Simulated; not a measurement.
# Cr5Dy, a composed functional: a self-consistent calculation at fixed positions

Program: an electronic-structure code (development build), plane waves with its own PAW datasets. The cell is a known structure type with other elements put in, at an estimated volume. It was generated, and needn't be a real material.

## Input

Lengths are in Å, energies in eV and positions fractional. Keys for the starting density, mixing and convergence are left out.

```yaml
crystal:
  lattice:
    - [2.53863256, 4.39703917, 0.0]
    - [-2.53863256, 4.39703917, 0.0]
    - [0.0, 0.0, 4.11046144]
  atoms:
    - { symbol: Cr, position: [0.3333, 0.3334, 0.0] }
    - { symbol: Cr, position: [0.6666, 0.6667, 0.0] }
    - { symbol: Cr, position: [0.5, 0.5, 0.5] }
    - { symbol: Cr, position: [0.5, 0.0, 0.5] }
    - { symbol: Cr, position: [0.0, 0.5, 0.5] }
    - { symbol: Dy, position: [0.0, 0.0, 0.0] }
kpoints:
  mp_grid: { grid: [4, 4, 5], shift: [0.0, 0.0, 0.5] }
magnetization:
  spin_polarized: false
scf:
  occupations: { method: fermi_dirac }
  lower_state_search: standard
hamiltonian:
  pseudopotentials: { kind: paw }
  xc: { exchange: r2scan, correlation: pbe }
basis:
  ecutwfc: 500
```

## Result

- Free energy: -27519.1338 eV per cell, -4586.5223 eV per atom (its zero depends on the PAW datasets)
- Energy extrapolated to zero smearing: -27518.9440 eV per cell
- Valence electrons: 90
- k-points at the start of the run: 42 (the crystal's symmetry wasn't imposed)
- Spin: not polarised

Electrons near each atom are the smooth valence density's integral over a sphere (radii in Å: Cr 1.40, Dy 1.40). The spheres may overlap, only waves up to 11 Å⁻¹ are summed, and the values aren't ionic charges.

| Atom | Electrons |
|---|---|
| Cr 1 | 13.66 |
| Cr 2 | 13.66 |
| Cr 3 | 13.68 |
| Cr 4 | 13.69 |
| Cr 5 | 13.69 |
| Dy 6 | 17.87 |

Long-wave Fourier components of the smooth valence density, as its integral over the cell times exp(-iG·r), in electrons:

| h k l | d, Å | Re | Im |
|---|---|---|---|
| 0 1 0 | 4.397 | -7.25 | 0.00 |
| 1 0 0 | 4.397 | -7.25 | 0.00 |
| 1 1 0 | 4.397 | -7.24 | 0.00 |
| 0 0 1 | 4.111 | 4.05 | 0.00 |
| 0 1 1 | 3.003 | 12.6 | 0.00 |
| 0 1 -1 | 3.003 | 12.6 | 0.00 |
| 1 0 1 | 3.003 | 12.6 | 0.00 |
| 1 0 -1 | 3.003 | 12.6 | 0.00 |
| 1 1 1 | 3.003 | 12.6 | 0.00 |
| 1 1 -1 | 3.003 | 12.6 | 0.00 |
| 1 -1 0 | 2.539 | 19.2 | 0.01 |
| 1 2 0 | 2.539 | 19.2 | -0.01 |
| 2 1 0 | 2.539 | 19.2 | 0.01 |
| 0 2 0 | 2.199 | 24.0 | 0.00 |

This state isn't known to be the ground state.
